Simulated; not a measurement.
# Mg2Gd2, PBE +U with spin-orbit coupling: a self-consistent calculation at fixed positions

Program: an electronic-structure code (development build), plane waves with its own PAW datasets. The cell matches entry 1522527 of the Crystallography Open Database, at 1.015 times its volume per atom.

## Input

Lengths are in Å, energies in eV and positions fractional. Keys for the starting density, mixing and convergence are left out.

```yaml
crystal:
  lattice:
    - [3.84330759, 3.84330759, 0.0]
    - [0.0, 3.84330759, 3.84330759]
    - [3.84330759, 0.0, 3.84330759]
  atoms:
    - { symbol: Mg, position: [0.25, 0.25, 0.25] }
    - { symbol: Mg, position: [0.75, 0.75, 0.75] }
    - { symbol: Gd, position: [0.0, 0.0, 0.0], spin: 7, spin_axis: [-0.49999, -0.86603, 0.0] }
    - { symbol: Gd, position: [0.5, 0.5, 0.5], spin: 7, spin_axis: [1.0, 1.0e-05, 0.0] }
kpoints:
  mp_grid: { grid: [4, 4, 4], shift: [0.0, 0.0, 0.0] }
magnetization:
  noncollinear: true
  spin_orbit: true
scf:
  occupations: { method: fermi_dirac }
hamiltonian:
  pseudopotentials: { kind: paw_fr }
  xc: pbe
  hubbard:
    projectors: all-electron-ortho-atomic
    sites: [{ species: Gd, l: f, u_eff: 4.46 }]
basis:
  ecutwfc: 420
```

## Result

- Free energy: -22532.6343 eV per cell, -5633.1586 eV per atom (its zero depends on the PAW datasets)
- Energy extrapolated to zero smearing: -22532.5794 eV per cell
- Valence electrons: 56
- k-points at the start of the run: 24
- Spin: spinor wavefunctions
- Total spin moment of the cell: about (7.7, -13.4, 0.0) μB

Electrons near each atom are the smooth valence density's integral over a sphere (radii in Å: Mg 1.40, Gd 1.40). The spheres may overlap, only waves up to 11 Å⁻¹ are summed, and the values aren't ionic charges. The spin moments are the program's own, under a smooth weight round each atom that overlaps its neighbours', so an atom can show some of a neighbour's spin and they needn't add up to the total.

| Atom | Electrons | Spin moment (x, y, z), μB |
|---|---|---|
| Mg 1 | 8.95 | 0.01, -0.02, 0.00 |
| Mg 2 | 8.95 | 0.01, -0.02, 0.00 |
| Gd 3 | 15.62 | 3.39, -5.97, 0.00 |
| Gd 4 | 15.62 | 3.47, -5.92, 0.00 |

Eigenvalues of the Hubbard occupation matrices (spin and orbital together):

- Gd 3 4f: 0.00 0.00 0.00 0.00 0.00 0.00 0.00 1.00 1.00 1.00 1.00 1.00 1.00 1.00
- Gd 4 4f: 0.00 0.00 0.00 0.00 0.00 0.00 0.00 1.00 1.00 1.00 1.00 1.00 1.00 1.00

Long-wave Fourier components of the smooth valence density, as its integral over the cell times exp(-iG·r), in electrons:

| h k l | d, Å | Re | Im |
|---|---|---|---|
| 0 1 1 | 3.843 | 9.06 | 0.00 |
| 1 0 1 | 3.843 | 9.06 | 0.00 |
| 1 1 0 | 3.843 | 9.06 | 0.00 |
| 1 2 1 | 2.718 | 32.3 | 0.00 |
| 2 1 1 | 2.718 | 32.3 | 0.00 |
| 0 1 -1 | 2.718 | 32.3 | 0.00 |
| 1 0 -1 | 2.718 | 32.3 | 0.00 |
| 1 1 2 | 2.718 | 32.3 | 0.00 |
| 1 -1 0 | 2.718 | 32.3 | 0.00 |
| 0 0 2 | 2.219 | 3.02 | 0.00 |
| 0 2 0 | 2.219 | 3.02 | 0.00 |
| 2 0 0 | 2.219 | 3.02 | 0.00 |
| 2 2 2 | 2.219 | 3.02 | 0.00 |
| 0 2 2 | 1.922 | 23.6 | 0.00 |

This state isn't known to be the ground state.
